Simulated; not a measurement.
# Ti2Sm2Ge2, r2SCAN: a self-consistent calculation at fixed positions

Program: an electronic-structure code (development build), plane waves with its own PAW datasets. The cell is strained, with displaced atoms. It was generated, and needn't be a real material.

## Input

Lengths are in Å, energies in eV and positions fractional. Keys for the starting density, mixing and convergence are left out.

```yaml
crystal:
  lattice:
    - [4.07634, 0.014367, 0.1784]
    - [0.014367, 4.066751, -0.095397]
    - [0.339245, -0.181407, 7.916323]
  atoms:
    - { symbol: Ti, position: [0.757258, 0.253378, 0.002806] }
    - { symbol: Ti, position: [0.24646, 0.758427, 0.99984] }
    - { symbol: Sm, position: [0.249655, 0.25327, 0.653843] }
    - { symbol: Sm, position: [0.746006, 0.739248, 0.344885] }
    - { symbol: Ge, position: [0.247091, 0.237535, 0.298785] }
    - { symbol: Ge, position: [0.775103, 0.750506, 0.696038] }
kpoints:
  mp_grid: { grid: [5, 5, 3], shift: [0.0, 0.5, 0.5] }
magnetization:
  spin_polarized: false
scf:
  occupations: { method: fermi_dirac }
  lower_state_search: standard
hamiltonian:
  pseudopotentials: { kind: paw }
  xc: r2scan
basis:
  ecutwfc: 500
```

## Result

- Free energy: -30122.8136 eV per cell, -5020.4689 eV per atom (its zero depends on the PAW datasets)
- Energy extrapolated to zero smearing: -30122.5777 eV per cell
- Valence electrons: 84
- k-points at the start of the run: 38
- Spin: not polarised

Electrons near each atom are the smooth valence density's integral over a sphere (radii in Å: Ti 1.40, Sm 1.40, Ge 1.40). The spheres may overlap, only waves up to 11 Å⁻¹ are summed, and the values aren't ionic charges.

| Atom | Electrons |
|---|---|
| Ti 1 | 10.67 |
| Ti 2 | 10.66 |
| Sm 3 | 13.79 |
| Sm 4 | 13.78 |
| Ge 5 | 13.14 |
| Ge 6 | 13.14 |

Long-wave Fourier components of the smooth valence density, as its integral over the cell times exp(-iG·r), in electrons:

| h k l | d, Å | Re | Im |
|---|---|---|---|
| 0 0 1 | 7.887 | -2.55 | -0.38 |
| 1 0 0 | 4.065 | 2.43 | -0.15 |
| 0 1 0 | 4.063 | 0.22 | 0.00 |
| 0 0 2 | 3.944 | -8.27 | -0.95 |
| 1 0 1 | 3.748 | -3.12 | 1.44 |
| 0 1 -1 | 3.683 | 4.16 | 0.10 |
| 0 1 1 | 3.545 | -3.24 | -0.65 |
| 1 0 -1 | 3.492 | 3.44 | -1.83 |
| 1 0 2 | 2.962 | -4.66 | -0.75 |
| 0 1 -2 | 2.899 | 4.07 | 0.18 |
| 1 1 0 | 2.888 | -21.6 | -0.67 |
| 1 -1 0 | 2.859 | 21.5 | -2.55 |
| 1 -1 1 | 2.773 | -27.8 | 0.28 |
| 0 1 2 | 2.766 | -3.99 | 0.28 |

This state isn't known to be the ground state.
